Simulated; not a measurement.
# In5GdRh, PBE: a self-consistent calculation at fixed positions

Program: an electronic-structure code (development build), plane waves with its own PAW datasets. The cell is a known structure type with other elements put in, then strained and with its atoms displaced. It was generated, and needn't be a real material.

## Input

Lengths are in Å, energies in eV and positions fractional. Keys for the starting density, mixing and convergence are left out.

```yaml
crystal:
  lattice:
    - [4.597764, -0.018488, -0.028719]
    - [-0.018488, 4.690792, -0.077224]
    - [-0.046511, -0.125065, 7.567776]
  atoms:
    - { symbol: In, position: [0.494561, 0.465324, 0.984178] }
    - { symbol: Gd, position: [0.99933, 0.006459, 0.972868] }
    - { symbol: Rh, position: [0.016188, 0.978337, 0.510854] }
    - { symbol: In, position: [0.502642, 0.021369, 0.28858] }
    - { symbol: In, position: [0.979525, 0.535446, 0.289035] }
    - { symbol: In, position: [0.498058, 0.024905, 0.680093] }
    - { symbol: In, position: [0.997958, 0.490877, 0.710168] }
kpoints:
  mp_grid: { grid: [4, 4, 3], shift: [0.5, 0.0, 0.0] }
magnetization:
  spin_polarized: true
scf:
  occupations: { method: fermi_dirac }
hamiltonian:
  pseudopotentials: { kind: paw }
  xc: pbe
basis:
  ecutwfc: 420
```

## Result

- Free energy: -43726.8267 eV per cell, -6246.6895 eV per atom (its zero depends on the PAW datasets)
- Energy extrapolated to zero smearing: -43726.7631 eV per cell
- Valence electrons: 100
- k-points at the start of the run: 24
- Spin: collinear
- Total spin moment of the cell: about 6.9 μB

Electrons near each atom are the smooth valence density's integral over a sphere (radii in Å: In 1.40, Gd 1.40, Rh 1.40). The spheres may overlap, only waves up to 11 Å⁻¹ are summed, and the values aren't ionic charges. The spin moments are the program's own, from other spheres that don't overlap.

| Atom | Electrons | Spin moment, μB |
|---|---|---|
| In 1 | 11.52 | -0.02 |
| Gd 2 | 15.80 | 6.92 |
| Rh 3 | 16.32 | -0.02 |
| In 4 | 11.48 | -0.01 |
| In 5 | 11.47 | -0.01 |
| In 6 | 11.61 | -0.01 |
| In 7 | 11.55 | -0.01 |

Long-wave Fourier components of the smooth valence density, as its integral over the cell times exp(-iG·r), in electrons:

| h k l | d, Å | Re | Im |
|---|---|---|---|
| 0 0 1 | 7.564 | -1.65 | 4.22 |
| 0 1 0 | 4.689 | 18.0 | -2.11 |
| 1 0 0 | 4.597 | 17.5 | -0.26 |
| 0 1 -1 | 4.046 | -13.8 | -5.14 |
| 1 0 -1 | 3.951 | -9.35 | -2.05 |
| 0 1 1 | 3.928 | -8.16 | -2.41 |
| 1 0 1 | 3.907 | -6.53 | 3.56 |
| 0 0 2 | 3.782 | 3.53 | 1.40 |
| 1 -1 0 | 3.296 | -1.56 | -8.47 |
| 1 1 0 | 3.269 | -1.80 | 4.58 |
| 1 -1 1 | 3.038 | 13.5 | 6.31 |
| 1 1 -1 | 3.037 | 14.4 | -3.38 |
| 1 -1 -1 | 3.006 | 18.1 | -0.40 |
| 0 1 -2 | 2.993 | 15.4 | 1.58 |

This state isn't known to be the ground state.
